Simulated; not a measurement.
# Tm2, r2SCAN: a self-consistent calculation at fixed positions

Program: an electronic-structure code (development build), plane waves with its own PAW datasets. The cell is a known structure type with other elements put in, then strained and with its atoms displaced. It was generated, and needn't be a real material.

## Input

Lengths are in Å, energies in eV and positions fractional. Keys for the starting density, mixing and convergence are left out.

```yaml
crystal:
  lattice:
    - [1.670987, 2.860626, 0.011755]
    - [-1.645889, 2.846136, 0.029442]
    - [-0.057051, 0.076722, 10.564144]
  atoms:
    - { symbol: Tm, position: [0.329536, 0.330307, 0.229557] }
    - { symbol: Tm, position: [0.685196, 0.660138, 0.751823] }
kpoints:
  mp_grid: { grid: [6, 6, 2], shift: [0.0, 0.5, 0.0] }
magnetization:
  spin_polarized: false
scf:
  occupations: { method: fermi_dirac, width: 0.1144 }
  lower_state_search: standard
hamiltonian:
  pseudopotentials: { kind: paw }
  xc: r2scan
basis:
  ecutwfc: 500
```

## Result

- Free energy: -25842.0671 eV per cell, -12921.0335 eV per atom (its zero depends on the PAW datasets)
- Energy extrapolated to zero smearing: -25841.6908 eV per cell
- Valence electrons: 46
- k-points at the start of the run: 36
- Spin: not polarised

Electrons near each atom are the smooth valence density's integral over a sphere (radii in Å: Tm 1.40). The spheres may overlap, only waves up to 11 Å⁻¹ are summed, and the values aren't ionic charges.

| Atom | Electrons |
|---|---|
| Tm 1 | 20.89 |
| Tm 2 | 20.89 |

Long-wave Fourier components of the smooth valence density, as its integral over the cell times exp(-iG·r), in electrons:

| h k l | d, Å | Re | Im |
|---|---|---|---|
| 0 0 1 | 10.563 | 3.09 | 0.18 |
| 0 0 2 | 5.281 | -39.0 | -4.58 |
| 0 0 3 | 3.521 | -7.10 | -1.26 |
| 1 0 0 | 2.879 | -13.4 | 0.62 |
| 0 1 0 | 2.856 | -15.5 | -0.47 |
| 1 1 0 | 2.853 | -16.7 | 0.27 |
| 1 0 -1 | 2.779 | 25.9 | -2.72 |
| 1 0 1 | 2.776 | -27.8 | -0.34 |
| 0 1 1 | 2.769 | -26.7 | -2.37 |
| 1 1 1 | 2.764 | 23.7 | 1.00 |
| 0 1 -1 | 2.746 | 24.5 | -0.70 |
| 1 1 -1 | 2.744 | -25.9 | 1.94 |
| 0 0 4 | 2.641 | 28.0 | 6.67 |
| 0 1 2 | 2.530 | 10.8 | 1.60 |

This state isn't known to be the ground state.
